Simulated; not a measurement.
# Al4Hg2S8, PBE: a self-consistent calculation at fixed positions

Program: an electronic-structure code (development build), plane waves with its own PAW datasets. The cell is strained, with displaced atoms. It was generated, and needn't be a real material.

## Input

Lengths are in Å, energies in eV and positions fractional. Keys for the starting density, mixing and convergence are left out.

```yaml
crystal:
  lattice:
    - [-2.65236, 2.656694, 4.992219]
    - [5.330371, 0.023536, 0.001132]
    - [2.699431, 8.09856, -5.035763]
  atoms:
    - { symbol: Al, position: [0.247158, 0.475816, 0.251946] }
    - { symbol: Al, position: [0.753401, 0.478145, 0.741592] }
    - { symbol: Hg, position: [0.995029, 0.007879, 0.001668] }
    - { symbol: Hg, position: [0.490257, 0.995438, 0.496855] }
    - { symbol: Al, position: [0.136617, 0.251187, 0.621926] }
    - { symbol: Al, position: [0.628194, 0.25698, 0.117292] }
    - { symbol: S, position: [0.326124, 0.421542, 0.054253] }
    - { symbol: S, position: [0.844214, 0.423887, 0.551273] }
    - { symbol: S, position: [0.166999, 0.149055, 0.427213] }
    - { symbol: S, position: [0.658286, 0.120533, 0.932126] }
    - { symbol: S, position: [0.09203, 0.875206, 0.80365] }
    - { symbol: S, position: [0.561242, 0.844937, 0.311921] }
    - { symbol: S, position: [0.442681, 0.595989, 0.714006] }
    - { symbol: S, position: [0.940951, 0.619506, 0.201854] }
kpoints:
  mp_grid: { grid: [3, 4, 2], shift: [0.5, 0.0, 0.5] }
magnetization:
  spin_polarized: false
scf:
  occupations: { method: methfessel_paxton, width: 0.0178 }
  lower_state_search: "off"
hamiltonian:
  pseudopotentials: { kind: paw }
  xc: pbe
total_charge: -1
basis:
  ecutwfc: 420
```

## Result

- Free energy: -36993.8582 eV per cell, -2642.4184 eV per atom (its zero depends on the PAW datasets)
- Energy extrapolated to zero smearing: -36993.8580 eV per cell
- Valence electrons: 101
- k-points at the start of the run: 12
- Spin: not polarised

Electrons near each atom are the smooth valence density's integral over a sphere (radii in Å: Al 1.40, Hg 1.40, S 1.32). The spheres may overlap, only waves up to 11 Å⁻¹ are summed, and the values aren't ionic charges.

| Atom | Electrons |
|---|---|
| Al 1 | 2.87 |
| Al 2 | 2.58 |
| Hg 3 | 18.91 |
| Hg 4 | 18.86 |
| Al 5 | 2.56 |
| Al 6 | 2.36 |
| S 7 | 5.54 |
| S 8 | 5.52 |
| S 9 | 5.70 |
| S 10 | 5.60 |
| S 11 | 5.46 |
| S 12 | 5.52 |
| S 13 | 5.51 |
| S 14 | 5.53 |

Long-wave Fourier components of the smooth valence density, as its integral over the cell times exp(-iG·r), in electrons:

| h k l | d, Å | Re | Im |
|---|---|---|---|
| 0 0 1 | 9.506 | 0.04 | -0.55 |
| 1 0 0 | 5.649 | -0.20 | -1.81 |
| 1 0 -1 | 5.003 | 28.3 | 1.82 |
| 0 0 2 | 4.753 | 28.1 | 0.10 |
| 1 0 1 | 4.721 | 27.3 | 2.29 |
| 0 1 0 | 4.705 | 26.2 | -1.97 |
| 1 -1 -1 | 4.704 | 26.5 | 0.12 |
| 0 1 1 | 4.657 | 1.11 | -0.92 |
| 1 -1 0 | 4.626 | 0.46 | 1.25 |
| 1 -1 -2 | 3.898 | 0.00 | 2.18 |
| 0 1 -1 | 3.882 | 0.05 | -0.81 |
| 0 1 2 | 3.802 | 29.3 | -0.39 |
| 1 -1 1 | 3.769 | 29.5 | 1.95 |
| 1 0 -2 | 3.761 | -0.22 | 2.21 |

This state isn't known to be the ground state.
